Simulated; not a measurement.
# O6Br2Cr2Sr4, PBEsol: a self-consistent calculation at fixed positions

Program: an electronic-structure code (development build), plane waves with its own PAW datasets. The cell is a known structure type with other elements put in, at an estimated volume. It was generated, and needn't be a real material.

## Input

Lengths are in Å, energies in eV and positions fractional. Keys for the starting density, mixing and convergence are left out.

```yaml
crystal:
  lattice:
    - [3.89053959, 0.0, 0.0]
    - [0.0, 3.89053959, 0.0]
    - [0.0, 0.0, 14.99679464]
  atoms:
    - { symbol: O, position: [0.75, 0.25, 0.21771] }
    - { symbol: O, position: [0.25, 0.75, 0.21771] }
    - { symbol: O, position: [0.25, 0.75, 0.78229] }
    - { symbol: O, position: [0.75, 0.25, 0.78229] }
    - { symbol: Br, position: [0.75, 0.75, 0.4158] }
    - { symbol: Br, position: [0.25, 0.25, 0.5842] }
    - { symbol: Cr, position: [0.75, 0.75, 0.19566] }
    - { symbol: Cr, position: [0.25, 0.25, 0.80434] }
    - { symbol: Sr, position: [0.25, 0.25, 0.3252] }
    - { symbol: Sr, position: [0.75, 0.75, 0.6748] }
    - { symbol: O, position: [0.75, 0.75, 0.0707] }
    - { symbol: O, position: [0.25, 0.25, 0.9293] }
    - { symbol: Sr, position: [0.25, 0.25, 0.091] }
    - { symbol: Sr, position: [0.75, 0.75, 0.909] }
kpoints:
  mp_grid: { grid: [5, 5, 2], shift: [0.5, 0.5, 0.0] }
magnetization:
  spin_polarized: false
scf:
  occupations: { method: fermi_dirac, width: 0.1109 }
  lower_state_search: "off"
hamiltonian:
  pseudopotentials: { kind: paw }
  xc: pbesol
basis:
  ecutwfc: 420
```

## Result

- Free energy: -29522.0537 eV per cell, -2108.7181 eV per atom (its zero depends on the PAW datasets)
- Energy extrapolated to zero smearing: -29521.7667 eV per cell
- Valence electrons: 118
- k-points at the start of the run: 12
- Spin: not polarised

Electrons near each atom are the smooth valence density's integral over a sphere (radii in Å: O 0.95, Br 1.40, Cr 1.40, Sr 1.40). The spheres may overlap, only waves up to 11 Å⁻¹ are summed, and the values aren't ionic charges.

| Atom | Electrons |
|---|---|
| O 1 | 5.68 |
| O 2 | 5.68 |
| O 3 | 5.68 |
| O 4 | 5.68 |
| Br 5 | 6.14 |
| Br 6 | 6.14 |
| Cr 7 | 14.24 |
| Cr 8 | 14.24 |
| Sr 9 | 8.14 |
| Sr 10 | 8.14 |
| O 11 | 5.63 |
| O 12 | 5.63 |
| Sr 13 | 8.11 |
| Sr 14 | 8.11 |

Long-wave Fourier components of the smooth valence density, as its integral over the cell times exp(-iG·r), in electrons:

| h k l | d, Å | Re | Im |
|---|---|---|---|
| 0 0 1 | 14.997 | 20.5 | 0.00 |
| 0 0 2 | 7.498 | -30.9 | 0.00 |
| 0 0 3 | 4.999 | -17.9 | 0.00 |
| 0 1 1 | 3.766 | 11.5 | 0.00 |
| 0 1 -1 | 3.766 | -11.5 | 0.00 |
| 1 0 1 | 3.766 | 11.5 | 0.00 |
| 1 0 -1 | 3.766 | -11.5 | 0.00 |
| 0 0 4 | 3.749 | 0.58 | 0.00 |
| 0 1 2 | 3.453 | 12.9 | 0.00 |
| 0 1 -2 | 3.453 | -12.9 | 0.00 |
| 1 0 2 | 3.453 | 12.9 | 0.00 |
| 1 0 -2 | 3.453 | -12.9 | 0.00 |
| 0 1 3 | 3.070 | -2.76 | 0.00 |
| 0 1 -3 | 3.070 | 2.76 | 0.00 |

This state isn't known to be the ground state.
